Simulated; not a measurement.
# CmO2, PBE: a self-consistent calculation at fixed positions

Program: an electronic-structure code (development build), plane waves with its own PAW datasets. The cell matches entry 9009009 of the Crystallography Open Database, at 1.027 times its volume per atom.

## Input

Lengths are in Å, energies in eV and positions fractional. Keys for the starting density, mixing and convergence are left out.

```yaml
crystal:
  lattice:
    - [0.0, 2.710061, 2.710061]
    - [2.710061, 0.0, 2.710061]
    - [2.710061, 2.710061, 0.0]
  atoms:
    - { symbol: Cm, position: [0.0, 0.0, 0.0] }
    - { symbol: O, position: [0.25, 0.25, 0.25] }
    - { symbol: O, position: [0.75, 0.75, 0.75] }
kpoints:
  mp_grid: { grid: [6, 6, 6], shift: [0.0, 0.0, 0.0] }
magnetization:
  spin_polarized: false
scf:
  occupations: { method: fermi_dirac }
  lower_state_search: "off"
hamiltonian:
  pseudopotentials: { kind: paw }
  xc: pbe
basis:
  ecutwfc: 420
```

## Result

- Free energy: -17329.1122 eV per cell, -5776.3707 eV per atom (its zero depends on the PAW datasets)
- Energy extrapolated to zero smearing: -17328.9009 eV per cell
- Valence electrons: 30
- k-points at the start of the run: 16
- Spin: not polarised

Electrons near each atom are the smooth valence density's integral over a sphere (radii in Å: Cm 1.40, O 0.95). The spheres may overlap, only waves up to 11 Å⁻¹ are summed, and the values aren't ionic charges.

| Atom | Electrons |
|---|---|
| Cm 1 | 15.52 |
| O 2 | 5.64 |
| O 3 | 5.64 |

Long-wave Fourier components of the smooth valence density, as its integral over the cell times exp(-iG·r), in electrons:

| h k l | d, Å | Re | Im |
|---|---|---|---|
| 0 0 1 | 3.129 | 10.0 | 0.00 |
| 0 1 0 | 3.129 | 10.0 | 0.00 |
| 1 0 0 | 3.129 | 10.0 | 0.00 |
| 1 1 1 | 3.129 | 10.0 | 0.00 |
| 0 1 1 | 2.710 | 0.17 | 0.00 |
| 1 0 1 | 2.710 | 0.17 | 0.00 |
| 1 1 0 | 2.710 | 0.17 | 0.00 |
| 0 1 -1 | 1.916 | 10.6 | 0.00 |
| 1 0 -1 | 1.916 | 10.6 | 0.00 |
| 1 1 2 | 1.916 | 10.6 | 0.00 |
| 1 2 1 | 1.916 | 10.6 | 0.00 |
| 1 -1 0 | 1.916 | 10.6 | 0.00 |
| 2 1 1 | 1.916 | 10.6 | 0.00 |
| 0 1 2 | 1.634 | 3.41 | 0.00 |

This state isn't known to be the ground state.
